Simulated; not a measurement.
# SBa, PBE: a self-consistent calculation at fixed positions

Program: an electronic-structure code (development build), plane waves with its own PAW datasets. The cell matches entry 8104341 of the Crystallography Open Database, at 1.030 times its volume per atom.

## Input

Lengths are in Å, energies in eV and positions fractional. Keys for the starting density, mixing and convergence are left out.

```yaml
crystal:
  lattice:
    - [0.0, 3.21890009, 3.21890009]
    - [3.21890009, 0.0, 3.21890009]
    - [3.21890009, 3.21890009, 0.0]
  atoms:
    - { symbol: S, position: [0.5, 0.5, 0.5] }
    - { symbol: Ba, position: [0.0, 0.0, 0.0] }
kpoints:
  mp_grid: { grid: [5, 5, 5], shift: [0.0, 0.0, 0.0] }
magnetization:
  spin_polarized: true
scf:
  occupations: { method: fermi_dirac }
hamiltonian:
  pseudopotentials: { kind: paw }
  xc: pbe
basis:
  ecutwfc: 420
```

## Result

- Free energy: -6855.8633 eV per cell, -3427.9317 eV per atom (its zero depends on the PAW datasets)
- Energy extrapolated to zero smearing: -6855.8633 eV per cell
- Valence electrons: 16
- k-points at the start of the run: 10
- Spin: collinear, with every site's spin moment under 0.01 μB

Electrons near each atom are the smooth valence density's integral over a sphere (radii in Å: S 1.32, Ba 1.40). The spheres may overlap, only waves up to 11 Å⁻¹ are summed, and the values aren't ionic charges.

| Atom | Electrons |
|---|---|
| S 1 | 5.31 |
| Ba 2 | 7.35 |

Long-wave Fourier components of the smooth valence density, as its integral over the cell times exp(-iG·r), in electrons:

| h k l | d, Å | Re | Im |
|---|---|---|---|
| 0 0 1 | 3.717 | 1.07 | 0.00 |
| 0 1 0 | 3.717 | 1.07 | 0.00 |
| 1 0 0 | 3.717 | 1.07 | 0.00 |
| 1 1 1 | 3.717 | 1.07 | 0.00 |
| 0 1 1 | 3.219 | 6.96 | 0.00 |
| 1 0 1 | 3.219 | 6.96 | 0.00 |
| 1 1 0 | 3.219 | 6.96 | 0.00 |
| 0 1 -1 | 2.276 | 2.99 | 0.00 |
| 1 0 -1 | 2.276 | 2.99 | 0.00 |
| 1 1 2 | 2.276 | 2.99 | 0.00 |
| 1 2 1 | 2.276 | 2.99 | 0.00 |
| 1 -1 0 | 2.276 | 2.99 | 0.00 |
| 2 1 1 | 2.276 | 2.99 | 0.00 |
| 1 1 -1 | 1.941 | 0.22 | 0.00 |

This state isn't known to be the ground state.
